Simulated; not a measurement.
# Sb4Cu2Pr2, PBE: a self-consistent calculation at fixed positions

Program: an electronic-structure code (development build), plane waves with its own PAW datasets. The cell is strained, with displaced atoms. It was generated, and needn't be a real material.

## Input

Lengths are in Å, energies in eV and positions fractional. Keys for the starting density, mixing and convergence are left out.

```yaml
crystal:
  lattice:
    - [4.365395, -0.019718, 0.010722]
    - [-0.019718, 4.378885, -0.000308]
    - [0.025311, -0.000726, 10.418044]
  atoms:
    - { symbol: Sb, position: [0.258375, 0.252272, 0.649413] }
    - { symbol: Sb, position: [0.733023, 0.760799, 0.345194] }
    - { symbol: Cu, position: [0.734004, 0.258634, 0.997517] }
    - { symbol: Cu, position: [0.238182, 0.742649, 2.5e-05] }
    - { symbol: Pr, position: [0.236741, 0.252046, 0.255205] }
    - { symbol: Pr, position: [0.752065, 0.739296, 0.744832] }
    - { symbol: Sb, position: [0.761516, 0.242694, 0.496135] }
    - { symbol: Sb, position: [0.264929, 0.761501, 0.49973] }
kpoints:
  mp_grid: { grid: [4, 4, 2], shift: [0.5, 0.0, 0.0] }
magnetization:
  spin_polarized: false
scf:
  occupations: { method: fermi_dirac }
  lower_state_search: "off"
hamiltonian:
  pseudopotentials: { kind: paw }
  xc: pbe
basis:
  ecutwfc: 420
```

## Result

- Free energy: -53050.5555 eV per cell, -6631.3194 eV per atom (its zero depends on the PAW datasets)
- Energy extrapolated to zero smearing: -53050.0824 eV per cell
- Valence electrons: 124
- k-points at the start of the run: 16
- Spin: not polarised

Electrons near each atom are the smooth valence density's integral over a sphere (radii in Å: Sb 1.40, Cu 1.40, Pr 1.40). The spheres may overlap, only waves up to 11 Å⁻¹ are summed, and the values aren't ionic charges.

| Atom | Electrons |
|---|---|
| Sb 1 | 13.48 |
| Sb 2 | 13.49 |
| Cu 3 | 18.06 |
| Cu 4 | 18.06 |
| Pr 5 | 10.44 |
| Pr 6 | 10.43 |
| Sb 7 | 13.54 |
| Sb 8 | 13.55 |

Long-wave Fourier components of the smooth valence density, as its integral over the cell times exp(-iG·r), in electrons:

| h k l | d, Å | Re | Im |
|---|---|---|---|
| 0 0 1 | 10.418 | -8.49 | -0.36 |
| 0 0 2 | 5.209 | 31.9 | 0.90 |
| 0 1 0 | 4.379 | -0.39 | -0.06 |
| 1 0 0 | 4.365 | -1.69 | -0.04 |
| 0 1 -1 | 4.037 | -5.44 | 1.55 |
| 0 1 1 | 4.037 | -1.00 | -0.86 |
| 1 0 1 | 4.033 | 2.92 | 0.17 |
| 1 0 -1 | 4.019 | -1.42 | 0.38 |
| 0 0 3 | 3.473 | 31.8 | 0.93 |
| 1 0 2 | 3.354 | -18.6 | -1.09 |
| 0 1 -2 | 3.352 | 16.1 | -1.36 |
| 0 1 2 | 3.352 | -16.3 | 0.19 |
| 1 0 -2 | 3.338 | 17.3 | -0.23 |
| 1 -1 0 | 3.106 | -17.8 | -0.07 |

This state isn't known to be the ground state.
